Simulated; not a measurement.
# B4As4, PBE: a self-consistent calculation at fixed positions

Program: an electronic-structure code (development build), plane waves with its own PAW datasets. The cell is strained, with displaced atoms. It was generated, and needn't be a real material.

## Input

Lengths are in Å, energies in eV and positions fractional. Keys for the starting density, mixing and convergence are left out.

```yaml
crystal:
  lattice:
    - [-4.66893, 0.025236, 0.016786]
    - [-0.016786, 0.101924, 4.712092]
    - [-2.368094, 4.538049, 2.466363]
  atoms:
    - { symbol: B, position: [0.993793, 0.992288, 0.00358] }
    - { symbol: B, position: [0.497201, 0.507608, 0.000178] }
    - { symbol: B, position: [0.237839, 0.751354, 0.505399] }
    - { symbol: B, position: [0.747432, 0.251916, 0.498181] }
    - { symbol: As, position: [0.619113, 0.123923, 0.250663] }
    - { symbol: As, position: [0.127896, 0.620676, 0.2574] }
    - { symbol: As, position: [0.871702, 0.872182, 0.754657] }
    - { symbol: As, position: [0.370613, 0.376901, 0.752204] }
kpoints:
  mp_grid: { grid: [5, 5, 4], shift: [0.0, 0.0, 0.0] }
magnetization:
  spin_polarized: false
scf:
  occupations: { method: tetrahedron }
  lower_state_search: "off"
hamiltonian:
  pseudopotentials: { kind: paw }
  xc: pbe
basis:
  ecutwfc: 420
```

## Result

- Free energy: -20047.3872 eV per cell, -2505.9234 eV per atom (its zero depends on the PAW datasets)
- Valence electrons: 72
- k-points at the start of the run: 51
- Spin: not polarised

Electrons near each atom are the smooth valence density's integral over a sphere (radii in Å: B 1.15, As 1.40). The spheres may overlap, only waves up to 11 Å⁻¹ are summed, and the values aren't ionic charges.

| Atom | Electrons |
|---|---|
| B 1 | 3.28 |
| B 2 | 3.35 |
| B 3 | 3.37 |
| B 4 | 3.27 |
| As 5 | 14.81 |
| As 6 | 14.87 |
| As 7 | 14.90 |
| As 8 | 14.78 |

Long-wave Fourier components of the smooth valence density, as its integral over the cell times exp(-iG·r), in electrons:

| h k l | d, Å | Re | Im |
|---|---|---|---|
| 0 0 1 | 4.471 | -0.09 | 0.01 |
| 0 1 1 | 4.245 | -0.03 | -0.15 |
| 1 0 1 | 4.157 | -0.65 | 1.02 |
| 1 0 0 | 4.120 | -0.28 | -0.47 |
| 0 1 0 | 4.092 | -0.43 | 0.28 |
| 1 1 1 | 3.326 | -0.02 | -0.12 |
| 1 -1 0 | 3.304 | 0.01 | 0.52 |
| 1 1 2 | 2.720 | 4.40 | -37.6 |
| 1 -1 -1 | 2.688 | 6.16 | -37.1 |
| 1 -1 1 | 2.628 | 5.39 | 36.8 |
| 1 1 0 | 2.620 | 3.79 | 36.7 |
| 0 1 2 | 2.571 | -0.34 | -0.32 |
| 1 0 2 | 2.525 | 0.63 | 1.05 |
| 1 0 -1 | 2.500 | 0.02 | 0.03 |

This state isn't known to be the ground state.
